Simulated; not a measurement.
# Pd4P4S4, a composed functional: a self-consistent calculation at fixed positions

Program: an electronic-structure code (development build), plane waves with its own PAW datasets. The cell is a known structure type with other elements put in, then strained and with its atoms displaced. It was generated, and needn't be a real material.

## Input

Lengths are in Å, energies in eV and positions fractional. Keys for the starting density, mixing and convergence are left out.

```yaml
crystal:
  lattice:
    - [5.835488, -0.041418, 0.040735]
    - [-0.041418, 5.774252, -0.015744]
    - [0.040735, -0.015744, 5.739952]
  atoms:
    - { symbol: Pd, position: [0.996547, 0.99904, 0.989866] }
    - { symbol: Pd, position: [0.499775, 0.994561, 0.50171] }
    - { symbol: Pd, position: [0.509445, 0.49782, 0.007888] }
    - { symbol: Pd, position: [6.0e-05, 0.505074, 0.512067] }
    - { symbol: P, position: [0.611906, 0.612528, 0.594325] }
    - { symbol: P, position: [0.886384, 0.377951, 0.111105] }
    - { symbol: P, position: [0.135703, 0.892967, 0.370554] }
    - { symbol: P, position: [0.393204, 0.10367, 0.889028] }
    - { symbol: S, position: [0.396813, 0.388134, 0.386356] }
    - { symbol: S, position: [0.107971, 0.619426, 0.904831] }
    - { symbol: S, position: [0.895281, 0.108529, 0.636211] }
    - { symbol: S, position: [0.610283, 0.883207, 0.114155] }
kpoints:
  mp_grid: { grid: [3, 3, 3], shift: [0.5, 0.0, 0.0] }
magnetization:
  spin_polarized: false
scf:
  occupations: { method: fermi_dirac }
  lower_state_search: "off"
hamiltonian:
  pseudopotentials: { kind: paw }
  xc: { exchange: r2scan, correlation: pbe }
basis:
  ecutwfc: 500
```

## Result

- Free energy: -34605.2539 eV per cell, -2883.7712 eV per atom (its zero depends on the PAW datasets)
- Energy extrapolated to zero smearing: -34605.1683 eV per cell
- Valence electrons: 116
- k-points at the start of the run: 14
- Spin: not polarised

Electrons near each atom are the smooth valence density's integral over a sphere (radii in Å: Pd 1.40, P 1.39, S 1.32). The spheres may overlap, only waves up to 11 Å⁻¹ are summed, and the values aren't ionic charges.

| Atom | Electrons |
|---|---|
| Pd 1 | 17.78 |
| Pd 2 | 17.65 |
| Pd 3 | 17.57 |
| Pd 4 | 17.48 |
| P 5 | 4.71 |
| P 6 | 4.64 |
| P 7 | 4.54 |
| P 8 | 4.63 |
| S 9 | 5.57 |
| S 10 | 5.53 |
| S 11 | 5.51 |
| S 12 | 5.55 |

Long-wave Fourier components of the smooth valence density, as the integral over the cell of the density times exp(-iG·r), in electrons:

| h k l | d, Å | Re | Im |
|---|---|---|---|
| 1 0 0 | 5.835 | -0.43 | 1.08 |
| 0 1 0 | 5.774 | 0.42 | 1.17 |
| 0 0 1 | 5.739 | 0.82 | 1.02 |
| 1 -1 0 | 4.133 | -0.27 | 0.75 |
| 1 0 1 | 4.121 | 0.47 | 6.21 |
| 0 1 -1 | 4.081 | 0.01 | -0.47 |
| 1 1 0 | 4.075 | 0.44 | 0.74 |
| 1 0 -1 | 4.063 | 1.55 | -3.70 |
| 0 1 1 | 4.060 | 0.88 | 2.19 |
| 1 -1 1 | 3.376 | 40.6 | -2.15 |
| 1 -1 -1 | 3.333 | 41.2 | 1.12 |
| 1 1 1 | 3.332 | 41.2 | 0.50 |
| 1 1 -1 | 3.313 | 41.7 | 0.23 |
| 2 0 0 | 2.917 | 48.2 | -0.90 |

This state isn't known to be the ground state.
